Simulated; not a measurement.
# Rb2F6GeBi, r2SCAN: a self-consistent calculation at fixed positions

Program: an electronic-structure code (development build), plane waves with its own PAW datasets. The cell is a crystal's, with a point defect. It was generated, and needn't be a real material.

## Input

Lengths are in Å, energies in eV and positions fractional. Keys for the starting density, mixing and convergence are left out.

```yaml
crystal:
  lattice:
    - [6.138524, 0.033636, -0.061451]
    - [-3.040132, 5.350388, 0.059061]
    - [-0.050576, 0.026929, 5.144267]
  atoms:
    - { symbol: Rb, position: [0.321709, 0.673532, 0.743518] }
    - { symbol: Rb, position: [0.683033, 0.36783, 0.287599] }
    - { symbol: F, position: [0.15269, 0.880144, 0.267124] }
    - { symbol: F, position: [0.118033, 0.30365, 0.223747] }
    - { symbol: F, position: [0.681957, 0.821752, 0.225929] }
    - { symbol: F, position: [0.818931, 0.113712, 0.774414] }
    - { symbol: F, position: [0.29277, 0.123492, 0.781161] }
    - { symbol: F, position: [0.859723, 0.711535, 0.759888] }
    - { symbol: Ge, position: [0.996354, 0.999941, 0.972043] }
    - { symbol: Bi, position: [0.99308, 0.069993, 0.486323] }
kpoints:
  mp_grid: { grid: [4, 4, 4], shift: [0.5, 0.0, 0.5] }
magnetization:
  spin_polarized: false
scf:
  occupations: { method: fermi_dirac }
  lower_state_search: "off"
hamiltonian:
  pseudopotentials: { kind: paw }
  xc: r2scan
basis:
  ecutwfc: 500
```

## Result

- Free energy: -28125.1720 eV per cell, -2812.5172 eV per atom (its zero depends on the PAW datasets)
- Energy extrapolated to zero smearing: -28125.1160 eV per cell
- Valence electrons: 89
- k-points at the start of the run: 32
- Spin: not polarised

Electrons near each atom are the smooth valence density's integral over a sphere (radii in Å: Rb 1.40, F 0.96, Ge 1.40, Bi 1.40). The spheres may overlap, only waves up to 11 Å⁻¹ are summed, and the values aren't ionic charges.

| Atom | Electrons |
|---|---|
| Rb 1 | 7.48 |
| Rb 2 | 7.47 |
| F 3 | 6.78 |
| F 4 | 6.92 |
| F 5 | 6.76 |
| F 6 | 6.92 |
| F 7 | 6.80 |
| F 8 | 6.78 |
| Ge 9 | 14.06 |
| Bi 10 | 13.64 |

Long-wave Fourier components of the smooth valence density, as its integral over the cell times exp(-iG·r), in electrons:

| h k l | d, Å | Re | Im |
|---|---|---|---|
| 0 1 0 | 5.367 | 28.6 | -2.19 |
| 1 0 0 | 5.353 | 29.1 | 1.67 |
| 1 -1 0 | 5.303 | 26.9 | 4.80 |
| 0 0 1 | 5.143 | 2.42 | 1.17 |
| 1 -1 -1 | 3.734 | 4.39 | -0.97 |
| 0 1 1 | 3.733 | 1.33 | 7.43 |
| 1 0 -1 | 3.732 | 0.28 | -0.63 |
| 0 1 -1 | 3.694 | 6.40 | -1.19 |
| 1 0 1 | 3.687 | 3.40 | -0.15 |
| 1 -1 1 | 3.651 | 4.29 | -1.81 |
| 1 1 0 | 3.106 | 15.9 | -5.93 |
| 1 -2 0 | 3.076 | 14.0 | 3.59 |
| 2 -1 0 | 3.069 | 14.7 | 5.87 |
| 0 2 0 | 2.683 | 0.47 | -4.98 |

This state isn't known to be the ground state.
